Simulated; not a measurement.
# La3Pd3Hg3, PBE: a self-consistent calculation at fixed positions

Program: an electronic-structure code (development build), plane waves with its own PAW datasets. The cell is a known structure type with other elements put in, then strained and with its atoms displaced. It was generated, and needn't be a real material.

## Input

Lengths are in Å, energies in eV and positions fractional. Keys for the starting density, mixing and convergence are left out.

```yaml
crystal:
  lattice:
    - [7.951849, -0.032517, -0.001515]
    - [-4.004085, 6.850752, -0.012417]
    - [-0.000775, -0.007781, 4.082032]
  atoms:
    - { symbol: La, position: [0.589982, 0.041386, 0.519761] }
    - { symbol: La, position: [0.413208, 0.40825, 0.505465] }
    - { symbol: La, position: [0.004851, 0.584274, 0.465646] }
    - { symbol: Pd, position: [0.032707, 0.983891, 0.541826] }
    - { symbol: Hg, position: [0.263017, 0.981609, 0.946331] }
    - { symbol: Hg, position: [0.742113, 0.719955, 0.020987] }
    - { symbol: Hg, position: [0.976733, 0.249753, 0.007176] }
    - { symbol: Pd, position: [0.35593, 0.667987, 0.985568] }
    - { symbol: Pd, position: [0.667174, 0.326117, 0.060212] }
kpoints:
  mp_grid: { grid: [3, 3, 5], shift: [0.5, 0.5, 0.0] }
magnetization:
  spin_polarized: false
scf:
  occupations: { method: fermi_dirac }
  lower_state_search: "off"
hamiltonian:
  pseudopotentials: { kind: paw }
  xc: pbe
basis:
  ecutwfc: 420
```

## Result

- Free energy: -81114.6013 eV per cell, -9012.7335 eV per atom (its zero depends on the PAW datasets)
- Energy extrapolated to zero smearing: -81114.5039 eV per cell
- Valence electrons: 147
- k-points at the start of the run: 23
- Spin: not polarised

Electrons near each atom are the smooth valence density's integral over a sphere (radii in Å: La 1.40, Pd 1.40, Hg 1.40). The spheres may overlap, only waves up to 11 Å⁻¹ are summed, and the values aren't ionic charges.

| Atom | Electrons |
|---|---|
| La 1 | 8.26 |
| La 2 | 8.19 |
| La 3 | 8.21 |
| Pd 4 | 17.27 |
| Hg 5 | 18.76 |
| Hg 6 | 18.62 |
| Hg 7 | 18.62 |
| Pd 8 | 17.24 |
| Pd 9 | 17.42 |

Long-wave Fourier components of the smooth valence density, as its integral over the cell times exp(-iG·r), in electrons:

| h k l | d, Å | Re | Im |
|---|---|---|---|
| 1 -1 0 | 6.898 | 5.00 | -7.79 |
| 1 0 0 | 6.849 | 7.16 | 0.52 |
| 0 1 0 | 6.834 | 8.90 | 0.54 |
| 0 0 1 | 4.082 | 40.5 | 1.73 |
| 2 -1 0 | 3.976 | 15.5 | 12.3 |
| 1 -2 0 | 3.967 | 8.41 | -30.8 |
| 1 1 0 | 3.939 | 23.2 | -23.8 |
| 1 -1 1 | 3.515 | -10.2 | 8.96 |
| 1 -1 -1 | 3.510 | -10.4 | 2.39 |
| 0 1 -1 | 3.510 | -6.09 | -9.40 |
| 1 0 -1 | 3.510 | -22.8 | 3.38 |
| 1 0 1 | 3.503 | 1.44 | 8.00 |
| 0 1 1 | 3.499 | -14.5 | 13.3 |
| 2 -2 0 | 3.449 | -5.09 | -6.19 |

This state isn't known to be the ground state.
